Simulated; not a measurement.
# O4Rh2Ru, r2SCAN: a self-consistent calculation at fixed positions

Program: an electronic-structure code (development build), plane waves with its own PAW datasets. The cell is a known structure type with other elements put in, at an estimated volume. It was generated, and needn't be a real material.

## Input

Lengths are in Å, energies in eV and positions fractional. Keys for the starting density, mixing and convergence are left out.

```yaml
crystal:
  lattice:
    - [0.0, 3.33736491, 0.0]
    - [3.33736491, 0.0, 0.0]
    - [1.66868245, 1.66868245, -5.47281669]
  atoms:
    - { symbol: O, position: [0.0, 0.5, 0.0] }
    - { symbol: O, position: [0.5, 0.0, 0.0] }
    - { symbol: Rh, position: [0.3538, 0.3538, 0.2924] }
    - { symbol: Rh, position: [0.6462, 0.6462, 0.7076] }
    - { symbol: Ru, position: [0.0, 0.0, 0.0] }
    - { symbol: O, position: [0.1625, 0.1625, 0.675] }
    - { symbol: O, position: [0.8375, 0.8375, 0.325] }
kpoints:
  mp_grid: { grid: [6, 6, 4], shift: [0.5, 0.5, 0.0] }
magnetization:
  spin_polarized: false
scf:
  occupations: { method: fermi_dirac, width: 0.0262 }
  lower_state_search: "off"
hamiltonian:
  pseudopotentials: { kind: paw }
  xc: r2scan
basis:
  ecutwfc: 500
```

## Result

- Free energy: -20977.3152 eV per cell, -2996.7593 eV per atom (its zero depends on the PAW datasets)
- Energy extrapolated to zero smearing: -20977.3034 eV per cell
- Valence electrons: 74
- k-points at the start of the run: 45
- Spin: not polarised

Electrons near each atom are the smooth valence density's integral over a sphere (radii in Å: O 0.95, Rh 1.40, Ru 1.40). The spheres may overlap, only waves up to 11 Å⁻¹ are summed, and the values aren't ionic charges.

| Atom | Electrons |
|---|---|
| O 1 | 6.34 |
| O 2 | 6.34 |
| Rh 3 | 16.26 |
| Rh 4 | 16.26 |
| Ru 5 | 19.79 |
| O 6 | 5.83 |
| O 7 | 5.83 |

Long-wave Fourier components of the smooth valence density, as its integral over the cell times exp(-iG·r), in electrons:

| h k l | d, Å | Re | Im |
|---|---|---|---|
| 0 0 1 | 5.473 | 11.6 | 0.00 |
| 0 1 0 | 3.192 | 1.15 | 0.00 |
| 0 1 1 | 3.192 | 1.15 | 0.00 |
| 1 0 0 | 3.192 | 1.15 | 0.00 |
| 1 0 1 | 3.192 | 1.15 | 0.00 |
| 0 0 2 | 2.736 | -4.88 | 0.00 |
| 0 1 2 | 2.462 | 16.7 | 0.00 |
| 0 1 -1 | 2.462 | 16.7 | 0.00 |
| 1 0 2 | 2.462 | 16.7 | 0.00 |
| 1 0 -1 | 2.462 | 16.7 | 0.00 |
| 1 1 1 | 2.360 | 24.2 | 0.00 |
| 1 -1 0 | 2.360 | 24.2 | 0.00 |
| 1 1 0 | 2.167 | -7.21 | 0.00 |
| 1 1 2 | 2.167 | -7.21 | 0.00 |

This state isn't known to be the ground state.
